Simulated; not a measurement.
# Ag4Yb2, PBE: a self-consistent calculation at fixed positions

Program: an electronic-structure code (development build), plane waves with its own PAW datasets. The cell is strained, with displaced atoms. It was generated, and needn't be a real material.

## Input

Lengths are in Å, energies in eV and positions fractional. Keys for the starting density, mixing and convergence are left out.

```yaml
crystal:
  lattice:
    - [-2.348193, 3.638005, 4.122455]
    - [4.716021, 0.012646, 7.4e-05]
    - [2.367698, 3.655069, -4.126347]
  atoms:
    - { symbol: Ag, position: [0.212488, 0.170044, 0.868484] }
    - { symbol: Ag, position: [0.607549, 0.17576, 0.279071] }
    - { symbol: Ag, position: [0.77486, 0.850498, 0.103599] }
    - { symbol: Ag, position: [0.396814, 0.833386, 0.734349] }
    - { symbol: Yb, position: [0.870611, 0.619113, 0.602943] }
    - { symbol: Yb, position: [0.113189, 0.353196, 0.379333] }
kpoints:
  mp_grid: { grid: [4, 5, 4], shift: [0.0, 0.5, 0.5] }
magnetization:
  spin_polarized: true
scf:
  occupations: { method: fermi_dirac }
hamiltonian:
  pseudopotentials: { kind: paw }
  xc: pbe
basis:
  ecutwfc: 420
```

## Result

- Free energy: -57951.9375 eV per cell, -9658.6563 eV per atom (its zero depends on the PAW datasets)
- Energy extrapolated to zero smearing: -57951.8406 eV per cell
- Valence electrons: 124
- k-points at the start of the run: 40
- Spin: collinear, with every site's spin moment under 0.01 μB

Electrons near each atom are the smooth valence density's integral over a sphere (radii in Å: Ag 1.40, Yb 1.40). The spheres may overlap, only waves up to 11 Å⁻¹ are summed, and the values aren't ionic charges.

| Atom | Electrons |
|---|---|
| Ag 1 | 18.14 |
| Ag 2 | 18.11 |
| Ag 3 | 18.14 |
| Ag 4 | 18.11 |
| Yb 5 | 22.09 |
| Yb 6 | 22.12 |

Long-wave Fourier components of the smooth valence density, as its integral over the cell times exp(-iG·r), in electrons:

| h k l | d, Å | Re | Im |
|---|---|---|---|
| 0 0 1 | 5.467 | -12.0 | 0.58 |
| 1 0 0 | 5.461 | 10.5 | 2.17 |
| 1 0 -1 | 4.124 | -34.9 | 0.34 |
| 0 1 0 | 4.094 | 5.08 | -3.68 |
| 1 -1 -1 | 4.094 | 4.04 | 3.46 |
| 0 1 1 | 3.970 | 2.09 | 2.83 |
| 1 -1 0 | 3.950 | 1.33 | 2.45 |
| 1 0 1 | 3.647 | 7.35 | -2.09 |
| 1 -1 -2 | 2.861 | 43.1 | -2.32 |
| 1 1 0 | 2.859 | -45.0 | -4.13 |
| 0 1 -1 | 2.854 | 46.9 | 1.90 |
| 2 -1 -1 | 2.852 | -48.2 | 0.34 |
| 0 0 2 | 2.733 | -15.2 | 2.83 |
| 2 0 0 | 2.730 | -14.5 | -1.72 |

This state isn't known to be the ground state.
